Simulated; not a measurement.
# ThBa2Cu2S5, r2SCAN +U: a self-consistent calculation at fixed positions

Program: an electronic-structure code (development build), plane waves with its own PAW datasets. The cell matches entry 1562707 of the Crystallography Open Database, at 1.036 times its volume per atom.

## Input

Lengths are in Å, energies in eV and positions fractional. Keys for the starting density, mixing and convergence are left out.

```yaml
crystal:
  lattice:
    - [0.0, 4.164991, 0.0]
    - [6.861676, -2.082496, 0.0]
    - [-2.728085, 2.082496, -8.516197]
  atoms:
    - { symbol: Th, position: [0.0, 0.0, 0.0] }
    - { symbol: Ba, position: [0.17549, 0.65858, 0.3076] }
    - { symbol: Ba, position: [0.82451, 0.34142, 0.6924] }
    - { symbol: Cu, position: [0.55513, 0.81054, 0.70028] }
    - { symbol: Cu, position: [0.44487, 0.18946, 0.29972] }
    - { symbol: S, position: [0.14893, 0.9839, 0.68604] }
    - { symbol: S, position: [0.85107, 0.0161, 0.31396] }
    - { symbol: S, position: [0.38445, 0.70392, 0.93502] }
    - { symbol: S, position: [0.61555, 0.29608, 0.06498] }
    - { symbol: S, position: [0.5, 0.5, 0.5] }
kpoints:
  mp_grid: { grid: [5, 3, 2], shift: [0.5, 0.5, 0.5] }
magnetization:
  spin_polarized: false
scf:
  occupations: { method: gaussian, width: 0.0426 }
  lower_state_search: "off"
hamiltonian:
  pseudopotentials: { kind: paw }
  xc: r2scan
  hubbard:
    projectors: all-electron-ortho-atomic
    sites: [{ species: Cu, l: d, u: 5.15, j: 0.9 }]
basis:
  ecutwfc: 500
```

## Result

- Free energy: -42982.4188 eV per cell, -4298.2419 eV per atom (its zero depends on the PAW datasets)
- Energy extrapolated to zero smearing: -42982.4188 eV per cell
- Valence electrons: 100
- k-points at the start of the run: 15
- Spin: not polarised

Electrons near each atom are the smooth valence density's integral over a sphere (radii in Å: Th 1.40, Ba 1.40, Cu 1.40, S 1.32). The spheres may overlap, only waves up to 11 Å⁻¹ are summed, and the values aren't ionic charges.

| Atom | Electrons |
|---|---|
| Th 1 | 8.49 |
| Ba 2 | 7.34 |
| Ba 3 | 7.34 |
| Cu 4 | 18.62 |
| Cu 5 | 18.62 |
| S 6 | 5.43 |
| S 7 | 5.43 |
| S 8 | 5.41 |
| S 9 | 5.41 |
| S 10 | 5.49 |

Eigenvalues of the Hubbard occupation matrices (for one spin):

- Cu 4 3d: 0.97 0.98 0.99 0.99 0.99
- Cu 5 3d: 0.97 0.98 0.99 0.99 0.99

Long-wave Fourier components of the smooth valence density, as the integral over the cell of the density times exp(-iG·r), in electrons:

| h k l | d, Å | Re | Im |
|---|---|---|---|
| 0 0 1 | 8.516 | -6.91 | 0.00 |
| 0 1 0 | 6.535 | 16.2 | 0.00 |
| 0 1 -1 | 6.173 | 30.6 | 0.00 |
| 0 1 1 | 4.556 | -20.2 | 0.00 |
| 0 0 2 | 4.258 | -24.5 | 0.00 |
| 0 1 -2 | 4.202 | -17.2 | 0.00 |
| 1 0 0 | 3.946 | -25.0 | 0.00 |
| 1 -1 1 | 3.946 | -25.0 | 0.00 |
| 1 -1 0 | 3.788 | -0.79 | 0.00 |
| 1 0 1 | 3.788 | -0.79 | 0.00 |
| 0 2 -1 | 3.419 | 29.2 | 0.00 |
| 1 0 -1 | 3.404 | 20.0 | 0.00 |
| 1 -1 2 | 3.404 | 20.0 | 0.00 |
| 0 2 0 | 3.267 | -16.6 | 0.00 |

This state isn't known to be the ground state.
